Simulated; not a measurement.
# Lu2F6P2, r2SCAN with spin-orbit coupling: a self-consistent calculation at fixed positions

Program: an electronic-structure code (development build), plane waves with its own PAW datasets. The cell is a known structure type with other elements put in, then strained and with its atoms displaced. It was generated, and needn't be a real material.

## Input

Lengths are in Å, energies in eV and positions fractional. Keys for the starting density, mixing and convergence are left out.

```yaml
crystal:
  lattice:
    - [2.638901, 4.52645, 0.003863]
    - [-2.627792, 4.520036, -0.003613]
    - [-2.623276, 1.504696, 5.78298]
  atoms:
    - { symbol: Lu, position: [0.0069, 0.003672, 0.998823] }
    - { symbol: Lu, position: [0.489843, 0.008791, 0.476734] }
    - { symbol: F, position: [0.982395, 0.783371, 0.73915] }
    - { symbol: F, position: [0.254444, 0.234388, 0.747919] }
    - { symbol: F, position: [0.509046, 0.495113, 0.740315] }
    - { symbol: F, position: [0.046076, 0.205013, 0.265473] }
    - { symbol: F, position: [0.74681, 0.800425, 0.245057] }
    - { symbol: F, position: [0.494392, 0.480732, 0.257357] }
    - { symbol: P, position: [0.260315, 0.516295, 0.747085] }
    - { symbol: P, position: [0.753502, 0.520867, 0.240477] }
kpoints:
  mp_grid: { grid: [4, 5, 3], shift: [0.5, 0.0, 0.5] }
magnetization:
  noncollinear: true
  spin_orbit: true
scf:
  occupations: { method: fermi_dirac }
hamiltonian:
  pseudopotentials: { kind: paw_fr }
  xc: r2scan
total_charge: 2
basis:
  ecutwfc: 500
```

## Result

- Free energy: -35820.2611 eV per cell, -3582.0261 eV per atom (its zero depends on the PAW datasets)
- Energy extrapolated to zero smearing: -35820.2041 eV per cell
- Valence electrons: 100
- k-points at the start of the run: 30
- Spin: spinor wavefunctions, with every site's spin moment under 0.01 μB

Electrons near each atom are the smooth valence density's integral over a sphere (radii in Å: Lu 1.40, F 0.96, P 1.39). The spheres may overlap, only waves up to 11 Å⁻¹ are summed, and the values aren't ionic charges.

| Atom | Electrons |
|---|---|
| Lu 1 | 22.54 |
| Lu 2 | 22.60 |
| F 3 | 6.99 |
| F 4 | 6.94 |
| F 5 | 7.16 |
| F 6 | 6.92 |
| F 7 | 6.99 |
| F 8 | 6.96 |
| P 9 | 12.31 |
| P 10 | 9.90 |

Long-wave Fourier components of the smooth valence density, as its integral over the cell times exp(-iG·r), in electrons:

| h k l | d, Å | Re | Im |
|---|---|---|---|
| 0 0 1 | 5.787 | -1.25 | -3.11 |
| 1 0 0 | 4.410 | -0.60 | -3.18 |
| 0 1 1 | 4.396 | 0.01 | -3.42 |
| 1 1 0 | 4.377 | 0.70 | 0.56 |
| 0 1 0 | 4.032 | 27.0 | -1.94 |
| 1 0 -1 | 4.030 | 24.1 | -2.02 |
| 1 1 1 | 4.011 | 23.9 | 3.20 |
| 1 0 1 | 3.147 | 46.0 | 3.58 |
| 0 1 2 | 3.136 | 45.5 | 5.04 |
| 1 1 -1 | 3.131 | 45.1 | -4.52 |
| 0 0 2 | 2.893 | -0.34 | 4.63 |
| 0 1 -1 | 2.763 | 0.96 | 4.65 |
| 1 0 -2 | 2.758 | 0.24 | 3.19 |
| 1 1 2 | 2.754 | 1.64 | -7.32 |

This state isn't known to be the ground state.
